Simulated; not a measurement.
# NiCl2, HSE06: a self-consistent calculation at fixed positions

Program: an electronic-structure code (development build), plane waves with its own PAW datasets. The cell is strained, with displaced atoms. It was generated, and needn't be a real material.

## Input

Lengths are in Å, energies in eV and positions fractional. Keys for the starting density, mixing and convergence are left out.

```yaml
crystal:
  lattice:
    - [3.627034, -0.005601, -0.002931]
    - [-1.818367, 3.136219, -0.001934]
    - [-0.001548, -2.095344, 5.903246]
  atoms:
    - { symbol: Ni, position: [0.976655, 0.985711, 0.020392], spin: 2.0 }
    - { symbol: Cl, position: [0.296224, 0.539777, 0.772245] }
    - { symbol: Cl, position: [0.7393, 0.513847, 0.25872] }
kpoints:
  mp_grid: { grid: [6, 6, 3], shift: [0, 0, 0] }
magnetization:
  spin_polarized: true
scf:
  occupations: { method: fermi_dirac }
hamiltonian:
  pseudopotentials: { kind: paw }
  xc: hse06
basis:
  ecutwfc: 420
```

## Result

- Free energy: -8001.2660 eV per cell, -2667.0887 eV per atom (its zero depends on the PAW datasets)
- Energy extrapolated to zero smearing: -8001.2660 eV per cell
- Valence electrons: 32
- k-points at the start of the run: 56
- Spin: collinear
- Total spin moment of the cell: about 2.0 μB

Electrons near each atom are the smooth valence density's integral over a sphere (radii in Å: Ni 1.38, Cl 1.28). The spheres may overlap, only waves up to 11 Å⁻¹ are summed, and the values aren't ionic charges. The spin moments are the program's own, from other spheres that don't overlap.

| Atom | Electrons | Spin moment, μB |
|---|---|---|
| Ni 1 | 16.90 | 1.72 |
| Cl 2 | 6.21 | 0.12 |
| Cl 3 | 6.22 | 0.12 |

Long-wave Fourier components of the smooth valence density, as its integral over the cell times exp(-iG·r), in electrons:

| h k l | d, Å | Re | Im |
|---|---|---|---|
| 0 0 1 | 5.901 | 16.7 | -2.12 |
| 1 -1 0 | 3.095 | 14.3 | 0.81 |
| 0 1 -1 | 3.087 | 13.5 | 2.92 |
| 1 0 0 | 3.086 | 12.1 | 2.13 |
| 1 -1 1 | 2.962 | 6.49 | -0.68 |
| 1 0 -1 | 2.957 | 5.99 | 3.75 |
| 0 1 0 | 2.952 | 6.53 | 2.37 |
| 0 0 2 | 2.950 | 6.23 | -2.07 |
| 1 -1 -1 | 2.563 | 17.4 | 3.10 |
| 0 1 -2 | 2.560 | 17.0 | 4.36 |
| 1 0 1 | 2.555 | 17.4 | -0.83 |
| 1 -1 2 | 2.350 | 10.6 | -2.21 |
| 1 0 -2 | 2.350 | 11.1 | 4.66 |
| 0 1 1 | 2.344 | 11.1 | -0.26 |

This state isn't known to be the ground state.
